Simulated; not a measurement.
# Ge2Ag2La2, r2SCAN: a self-consistent calculation at fixed positions

Program: an electronic-structure code (development build), plane waves with its own PAW datasets. The cell matches entry 1509369 of the Crystallography Open Database, at 1.011 times its volume per atom.

## Input

Lengths are in Å, energies in eV and positions fractional. Keys for the starting density, mixing and convergence are left out.

```yaml
crystal:
  lattice:
    - [2.287745, 3.96249, 0.0]
    - [-2.287745, 3.96249, 0.0]
    - [0.0, 0.0, 7.925983]
  atoms:
    - { symbol: Ge, position: [0.3333, 0.3334, 0.4582] }
    - { symbol: Ge, position: [0.6666, 0.6667, 0.9582] }
    - { symbol: Ag, position: [0.3333, 0.3334, 0.0014] }
    - { symbol: Ag, position: [0.6666, 0.6667, 0.5014] }
    - { symbol: La, position: [0.0, 0.0, 0.25] }
    - { symbol: La, position: [0.0, 0.0, 0.75] }
kpoints:
  mp_grid: { grid: [5, 5, 3], shift: [0.0, 0.0, 0.5] }
magnetization:
  spin_polarized: false
scf:
  occupations: { method: gaussian, width: 0.1262 }
  lower_state_search: "off"
hamiltonian:
  pseudopotentials: { kind: paw }
  xc: r2scan
basis:
  ecutwfc: 500
```

## Result

- Free energy: -36347.3154 eV per cell, -6057.8859 eV per atom (its zero depends on the PAW datasets)
- Energy extrapolated to zero smearing: -36347.3101 eV per cell
- Valence electrons: 88
- k-points at the start of the run: 24
- Spin: not polarised

Electrons near each atom are the smooth valence density's integral over a sphere (radii in Å: Ge 1.40, Ag 1.40, La 1.40). The spheres may overlap, only waves up to 11 Å⁻¹ are summed, and the values aren't ionic charges.

| Atom | Electrons |
|---|---|
| Ge 1 | 13.03 |
| Ge 2 | 13.03 |
| Ag 3 | 18.20 |
| Ag 4 | 18.20 |
| La 5 | 8.17 |
| La 6 | 8.17 |

Long-wave Fourier components of the smooth valence density, as the integral over the cell of the density times exp(-iG·r), in electrons:

| h k l | d, Å | Re | Im |
|---|---|---|---|
| 0 0 2 | 3.963 | 37.4 | 10.8 |
| 0 1 0 | 3.962 | -14.4 | 0.01 |
| 1 0 0 | 3.962 | -14.4 | -0.01 |
| 1 1 0 | 3.962 | -14.4 | 0.00 |
| 0 1 1 | 3.544 | -5.07 | -6.55 |
| 0 1 -1 | 3.544 | 5.07 | -6.55 |
| 1 0 1 | 3.544 | -5.07 | -6.55 |
| 1 0 -1 | 3.544 | 5.07 | -6.55 |
| 1 1 1 | 3.544 | 5.07 | 6.55 |
| 1 1 -1 | 3.544 | -5.07 | 6.55 |
| 0 1 2 | 2.802 | -27.0 | -4.47 |
| 0 1 -2 | 2.802 | -27.0 | 4.48 |
| 1 0 2 | 2.802 | -27.0 | -4.48 |
| 1 0 -2 | 2.802 | -27.0 | 4.47 |

This state isn't known to be the ground state.
